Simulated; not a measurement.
# Si8Y4, a composed functional: a self-consistent calculation at fixed positions

Program: an electronic-structure code (development build), plane waves with its own PAW datasets. The cell is a known structure type with other elements put in, then strained and with its atoms displaced. It was generated, and needn't be a real material.

## Input

Lengths are in Å, energies in eV and positions fractional. Keys for the starting density, mixing and convergence are left out.

```yaml
crystal:
  lattice:
    - [7.278679, -0.070563, -0.107663]
    - [-0.041148, 4.196624, 0.027292]
    - [-0.124891, 0.054292, 8.144354]
  atoms:
    - { symbol: Si, position: [0.154304, 0.260125, 0.051888] }
    - { symbol: Si, position: [0.341612, 0.753692, 0.556183] }
    - { symbol: Si, position: [0.652294, 0.258074, 0.443395] }
    - { symbol: Si, position: [0.848181, 0.745255, 0.951557] }
    - { symbol: Si, position: [0.278186, 0.242269, 0.365305] }
    - { symbol: Si, position: [0.232859, 0.755832, 0.872494] }
    - { symbol: Si, position: [0.773595, 0.247792, 0.135172] }
    - { symbol: Si, position: [0.725431, 0.746094, 0.629199] }
    - { symbol: "Y", position: [0.022574, 0.238464, 0.681236] }
    - { symbol: "Y", position: [0.47846, 0.752174, 0.182043] }
    - { symbol: "Y", position: [0.520055, 0.236223, 0.8195] }
    - { symbol: "Y", position: [0.970605, 0.746305, 0.320095] }
kpoints:
  mp_grid: { grid: [3, 4, 3], shift: [0.0, 0.0, 0.5] }
magnetization:
  spin_polarized: false
scf:
  occupations: { method: fermi_dirac, width: 0.0466 }
  lower_state_search: "off"
hamiltonian:
  pseudopotentials: { kind: paw }
  xc: { exchange: { pbe: 0.47, rpbe: 0.53 }, correlation: pbesol }
basis:
  ecutwfc: 420
```

## Result

- Free energy: -20559.3546 eV per cell, -1713.2795 eV per atom (its zero depends on the PAW datasets)
- Energy extrapolated to zero smearing: -20559.3268 eV per cell
- Valence electrons: 76
- k-points at the start of the run: 19
- Spin: not polarised

Electrons near each atom are the smooth valence density's integral over a sphere (radii in Å: Si 1.40, Y 1.40). The spheres may overlap, only waves up to 11 Å⁻¹ are summed, and the values aren't ionic charges.

| Atom | Electrons |
|---|---|
| Si 1 | 3.14 |
| Si 2 | 3.14 |
| Si 3 | 3.17 |
| Si 4 | 3.12 |
| Si 5 | 3.27 |
| Si 6 | 3.30 |
| Si 7 | 3.30 |
| Si 8 | 3.26 |
| Y 9 | 8.89 |
| Y 10 | 8.91 |
| Y 11 | 8.89 |
| Y 12 | 8.91 |

Long-wave Fourier components of the smooth valence density, as its integral over the cell times exp(-iG·r), in electrons:

| h k l | d, Å | Re | Im |
|---|---|---|---|
| 0 0 1 | 8.141 | 0.05 | -0.28 |
| 1 0 0 | 7.275 | -0.26 | 0.21 |
| 1 0 -1 | 5.507 | -7.88 | -0.40 |
| 1 0 1 | 5.346 | -6.44 | -0.24 |
| 0 1 0 | 4.196 | 0.99 | 0.07 |
| 0 0 2 | 4.071 | -12.7 | 0.10 |
| 0 1 1 | 3.749 | 16.3 | 0.94 |
| 0 1 -1 | 3.710 | -16.0 | -1.09 |
| 1 -1 0 | 3.665 | -0.03 | -0.27 |
| 2 0 0 | 3.638 | 15.5 | 0.83 |
| 1 1 0 | 3.605 | -0.73 | -0.26 |
| 1 0 -2 | 3.599 | -0.10 | 0.04 |
| 1 0 2 | 3.508 | 0.51 | -0.36 |
| 1 -1 -1 | 3.375 | -1.32 | 0.36 |

This state isn't known to be the ground state.
